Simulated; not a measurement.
# La2Co2SiF, PBE with spin-orbit coupling: a self-consistent calculation at fixed positions

Program: an electronic-structure code (development build), plane waves with its own PAW datasets. The cell is a known structure type with other elements put in, then strained and with its atoms displaced. It was generated, and needn't be a real material.

## Input

Lengths are in Å, energies in eV and positions fractional. Keys for the starting density, mixing and convergence are left out.

```yaml
crystal:
  lattice:
    - [-2.067716, 3.182329, 4.643679]
    - [4.150224, 0.001419, 0.005638]
    - [2.06989, 3.174253, -4.637179]
  atoms:
    - { symbol: La, position: [0.266333, 0.765488, 0.725955] }
    - { symbol: La, position: [0.65859, 0.214229, 0.297041] }
    - { symbol: Co, position: [0.815448, 0.522056, 0.840811], spin: 3, spin_axis: [0.34564, 0.53005, -0.77433] }
    - { symbol: Co, position: [0.202878, 0.590612, 0.187108], spin: 3, spin_axis: [0.34564, 0.53005, -0.77433] }
    - { symbol: Si, position: [0.011316, 0.975963, 0.050534] }
    - { symbol: F, position: [0.541728, 0.433912, 0.517138] }
kpoints:
  mp_grid: { grid: [4, 5, 4], shift: [0.0, 0.0, 0.5] }
magnetization:
  noncollinear: true
  spin_orbit: true
scf:
  occupations: { method: fermi_dirac, width: 0.0651 }
hamiltonian:
  pseudopotentials: { kind: paw_fr }
  xc: pbe
basis:
  ecutwfc: 420
```

## Result

- Free energy: -24209.2546 eV per cell, -4034.8758 eV per atom (its zero depends on the PAW datasets)
- Energy extrapolated to zero smearing: -24209.2174 eV per cell
- Valence electrons: 67
- k-points at the start of the run: 80
- Spin: spinor wavefunctions, with every site's spin moment under 0.01 μB

Electrons near each atom are the smooth valence density's integral over a sphere (radii in Å: La 1.40, Co 1.39, Si 1.40, F 0.96). The spheres may overlap, only waves up to 11 Å⁻¹ are summed, and the values aren't ionic charges.

| Atom | Electrons |
|---|---|
| La 1 | 8.23 |
| La 2 | 8.24 |
| Co 3 | 16.86 |
| Co 4 | 16.97 |
| Si 5 | 3.71 |
| F 6 | 6.73 |

Long-wave Fourier components of the smooth valence density, as its integral over the cell times exp(-iG·r), in electrons:

| h k l | d, Å | Re | Im |
|---|---|---|---|
| 1 0 0 | 5.250 | 2.34 | -0.36 |
| 0 0 1 | 5.240 | 7.21 | -1.20 |
| 1 0 -1 | 4.643 | 26.9 | -3.08 |
| 0 1 0 | 3.793 | -27.4 | 7.57 |
| 1 -1 -1 | 3.785 | -24.7 | -6.10 |
| 0 1 1 | 3.476 | -9.51 | 4.70 |
| 1 -1 0 | 3.474 | -17.8 | -9.97 |
| 1 0 1 | 3.178 | -2.39 | 1.46 |
| 1 1 0 | 2.787 | 8.76 | 4.04 |
| 2 0 -1 | 2.785 | 6.15 | 4.93 |
| 0 1 -1 | 2.783 | -3.52 | 8.08 |
| 1 0 -2 | 2.781 | 14.0 | 4.09 |
| 2 -1 -1 | 2.780 | -1.01 | -4.81 |
| 1 -1 -2 | 2.778 | 2.32 | -4.51 |

This state isn't known to be the ground state.
